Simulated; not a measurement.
# Os12Fe4, PBE: a self-consistent calculation at fixed positions

Program: an electronic-structure code (development build), plane waves with its own PAW datasets. The cell is a known structure type with other elements put in, at an estimated volume. It was generated, and needn't be a real material.

## Input

Lengths are in Å, energies in eV and positions fractional. Keys for the starting density, mixing and convergence are left out.

```yaml
crystal:
  lattice:
    - [5.912784, 0.0, 0.0]
    - [0.0, 5.912784, 0.0]
    - [0.0, 0.0, 6.188276]
  atoms:
    - { symbol: Os, position: [0.15558, 0.15558, 0.23796] }
    - { symbol: Os, position: [0.34442, 0.65558, 0.73796] }
    - { symbol: Os, position: [0.84442, 0.84442, 0.23796] }
    - { symbol: Os, position: [0.65558, 0.34442, 0.73796] }
    - { symbol: Os, position: [0.65558, 0.34442, 0.26204] }
    - { symbol: Os, position: [0.84442, 0.84442, 0.76204] }
    - { symbol: Os, position: [0.34442, 0.65558, 0.26204] }
    - { symbol: Os, position: [0.15558, 0.15558, 0.76204] }
    - { symbol: Os, position: [0.5, 0.0, 0.0] }
    - { symbol: Os, position: [0.5, 0.0, 0.5] }
    - { symbol: Os, position: [0.0, 0.5, 0.5] }
    - { symbol: Os, position: [0.0, 0.5, 0.0] }
    - { symbol: Fe, position: [0.8437, 0.1563, 0.0] }
    - { symbol: Fe, position: [0.3437, 0.3437, 0.5] }
    - { symbol: Fe, position: [0.1563, 0.8437, 0.0] }
    - { symbol: Fe, position: [0.6563, 0.6563, 0.5] }
kpoints:
  mp_grid: { grid: [3, 3, 3], shift: [0.0, 0.0, 0.0] }
magnetization:
  spin_polarized: false
scf:
  occupations: { method: cold, width: 0.163 }
  lower_state_search: "off"
hamiltonian:
  pseudopotentials: { kind: paw }
  xc: pbe
basis:
  ecutwfc: 420
```

## Result

- Free energy: -154519.1112 eV per cell, -9657.4445 eV per atom (its zero depends on the PAW datasets)
- Energy extrapolated to zero smearing: -154519.1002 eV per cell
- Valence electrons: 256
- k-points at the start of the run: 6
- Spin: not polarised

Electrons near each atom are the smooth valence density's integral over a sphere (radii in Å: Os 1.40, Fe 1.40). The spheres may overlap, only waves up to 11 Å⁻¹ are summed, and the values aren't ionic charges.

| Atom | Electrons |
|---|---|
| Os 1 | 15.20 |
| Os 2 | 15.20 |
| Os 3 | 15.20 |
| Os 4 | 15.20 |
| Os 5 | 15.20 |
| Os 6 | 15.20 |
| Os 7 | 15.20 |
| Os 8 | 15.20 |
| Os 9 | 15.33 |
| Os 10 | 15.33 |
| Os 11 | 15.33 |
| Os 12 | 15.33 |
| Fe 13 | 17.96 |
| Fe 14 | 17.96 |
| Fe 15 | 17.96 |
| Fe 16 | 17.96 |

Long-wave Fourier components of the smooth valence density, as its integral over the cell times exp(-iG·r), in electrons:

| h k l | d, Å | Re | Im |
|---|---|---|---|
| 0 1 1 | 4.275 | 33.8 | 0.00 |
| 0 1 -1 | 4.275 | 33.8 | 0.00 |
| 1 0 1 | 4.275 | 33.8 | 0.00 |
| 1 0 -1 | 4.275 | 33.8 | 0.00 |
| 1 1 0 | 4.181 | -1.13 | 0.00 |
| 1 -1 0 | 4.181 | -1.13 | 0.00 |
| 1 1 1 | 3.464 | 29.8 | 0.00 |
| 1 1 -1 | 3.464 | 29.8 | 0.00 |
| 1 -1 1 | 3.464 | -29.8 | 0.00 |
| 1 -1 -1 | 3.464 | -29.8 | 0.00 |
| 0 0 2 | 3.094 | 10.5 | 0.00 |
| 0 2 0 | 2.956 | -8.52 | 0.00 |
| 2 0 0 | 2.956 | -8.52 | 0.00 |
| 1 2 0 | 2.644 | -15.4 | 0.00 |

This state isn't known to be the ground state.
